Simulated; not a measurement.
# Co4As4, r2SCAN: a self-consistent calculation at fixed positions

Program: an electronic-structure code (development build), plane waves with its own PAW datasets. The cell is strained, with displaced atoms. It was generated, and needn't be a real material.

## Input

Lengths are in Å, energies in eV and positions fractional. Keys for the starting density, mixing and convergence are left out.

```yaml
crystal:
  lattice:
    - [5.310288, -0.018525, 0.118785]
    - [-0.020564, 5.758406, 0.010183]
    - [0.078392, 0.006054, 3.610002]
  atoms:
    - { symbol: Co, position: [0.008235, 0.198648, 0.233014] }
    - { symbol: Co, position: [0.019372, 0.801037, 0.763491] }
    - { symbol: Co, position: [0.497805, 0.683803, 0.740276] }
    - { symbol: Co, position: [0.478052, 0.304529, 0.256245] }
    - { symbol: As, position: [0.20865, 0.600892, 0.260371] }
    - { symbol: As, position: [0.797687, 0.420138, 0.783145] }
    - { symbol: As, position: [0.289549, 0.038813, 0.733764] }
    - { symbol: As, position: [0.74136, 0.884015, 0.166281] }
kpoints:
  mp_grid: { grid: [4, 3, 5], shift: [0.0, 0.5, 0.5] }
magnetization:
  spin_polarized: false
scf:
  occupations: { method: fermi_dirac }
  lower_state_search: "off"
hamiltonian:
  pseudopotentials: { kind: paw }
  xc: r2scan
basis:
  ecutwfc: 500
```

## Result

- Free energy: -39983.8722 eV per cell, -4997.9840 eV per atom (its zero depends on the PAW datasets)
- Energy extrapolated to zero smearing: -39983.7976 eV per cell
- Valence electrons: 128
- k-points at the start of the run: 31
- Spin: not polarised

Electrons near each atom are the smooth valence density's integral over a sphere (radii in Å: Co 1.39, As 1.40). The spheres may overlap, only waves up to 11 Å⁻¹ are summed, and the values aren't ionic charges.

| Atom | Electrons |
|---|---|
| Co 1 | 16.92 |
| Co 2 | 17.85 |
| Co 3 | 17.22 |
| Co 4 | 16.82 |
| As 5 | 14.49 |
| As 6 | 14.35 |
| As 7 | 14.73 |
| As 8 | 14.49 |

Long-wave Fourier components of the smooth valence density, as the integral over the cell of the density times exp(-iG·r), in electrons:

| h k l | d, Å | Re | Im |
|---|---|---|---|
| 0 1 0 | 5.758 | -1.22 | 6.63 |
| 1 0 0 | 5.306 | 3.26 | -4.75 |
| 1 -1 0 | 3.916 | 9.88 | -3.54 |
| 1 1 0 | 3.888 | 11.5 | -2.40 |
| 0 0 1 | 3.607 | 7.33 | 1.34 |
| 0 1 1 | 3.062 | -26.0 | 3.64 |
| 0 1 -1 | 3.052 | 31.5 | -0.10 |
| 1 0 1 | 3.046 | 2.78 | 6.77 |
| 1 0 -1 | 2.924 | 5.44 | 10.1 |
| 0 2 0 | 2.879 | -19.8 | 2.75 |
| 1 -1 1 | 2.694 | 31.1 | -4.40 |
| 1 1 1 | 2.692 | 29.4 | 5.81 |
| 2 0 0 | 2.653 | 13.6 | 3.49 |
| 1 -1 -1 | 2.614 | -26.1 | 9.80 |

This state isn't known to be the ground state. Spin polarisation was switched off, and a magnetic state may lie much lower.
